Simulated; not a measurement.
# Si2As2V2, a composed functional: a self-consistent calculation at fixed positions

Program: an electronic-structure code (development build), plane waves with its own PAW datasets. The cell is a known structure type with other elements put in, then strained and with its atoms displaced. It was generated, and needn't be a real material.

## Input

Lengths are in Å, energies in eV and positions fractional. Keys for the starting density, mixing and convergence are left out.

```yaml
crystal:
  lattice:
    - [3.43733, 0.049423, -0.000459]
    - [0.049423, 3.406415, -0.001459]
    - [-0.001032, -0.003277, 7.797877]
  atoms:
    - { symbol: Si, position: [0.003488, 0.009466, 0.004604] }
    - { symbol: Si, position: [0.480574, 0.469019, 0.99979] }
    - { symbol: As, position: [0.467358, 0.010121, 0.60251] }
    - { symbol: As, position: [0.993139, 0.534692, 0.367162] }
    - { symbol: V, position: [0.474366, 0.994099, 0.254962], spin: 2.0 }
    - { symbol: V, position: [0.012269, 0.47335, 0.740267], spin: -2.0 }
kpoints:
  mp_grid: { grid: [3, 3, 1], shift: [0, 0, 0] }
magnetization:
  spin_polarized: true
scf:
  occupations: { method: fermi_dirac }
hamiltonian:
  pseudopotentials: { kind: paw }
  xc:
    exchange: pbe
    correlation: pbe
    exx: { coeff: 0.416, omega: 0.222 }
basis:
  ecutwfc: 420
```

## Result

- Free energy: -16812.0455 eV per cell, -2802.0076 eV per atom (its zero depends on the PAW datasets)
- Energy extrapolated to zero smearing: -16812.0347 eV per cell
- Valence electrons: 64
- k-points at the start of the run: 5
- Spin: collinear
- Total spin moment of the cell: about -0.2 μB

Electrons near each atom are the smooth valence density's integral over a sphere (radii in Å: Si 1.40, As 1.40, V 1.40). The spheres may overlap, only waves up to 11 Å⁻¹ are summed, and the values aren't ionic charges. The spin moments are the program's own, from other spheres that don't overlap.

| Atom | Electrons | Spin moment, μB |
|---|---|---|
| Si 1 | 3.79 | 0.00 |
| Si 2 | 3.80 | 0.01 |
| As 3 | 14.11 | 0.22 |
| As 4 | 14.16 | -0.15 |
| V 5 | 12.40 | 1.16 |
| V 6 | 12.19 | -1.40 |

Long-wave Fourier components of the smooth valence density, as its integral over the cell times exp(-iG·r), in electrons:

| h k l | d, Å | Re | Im |
|---|---|---|---|
| 0 0 1 | 7.798 | -15.0 | -2.06 |
| 0 0 2 | 3.899 | -13.6 | -0.29 |
| 1 0 0 | 3.436 | 0.28 | -4.19 |
| 0 1 0 | 3.405 | 0.41 | 0.07 |
| 1 0 -1 | 3.145 | 0.01 | -1.99 |
| 1 0 1 | 3.144 | 1.78 | 4.53 |
| 0 1 -1 | 3.122 | -5.01 | 2.14 |
| 0 1 1 | 3.120 | 2.62 | -4.61 |
| 0 0 3 | 2.599 | 13.7 | 3.10 |
| 1 0 -2 | 2.578 | -1.19 | -14.9 |
| 1 0 2 | 2.578 | -5.53 | 17.2 |
| 0 1 -2 | 2.566 | 5.88 | 16.4 |
| 0 1 2 | 2.564 | 0.54 | -15.6 |
| 1 1 0 | 2.454 | -30.0 | -1.65 |

This state isn't known to be the ground state.
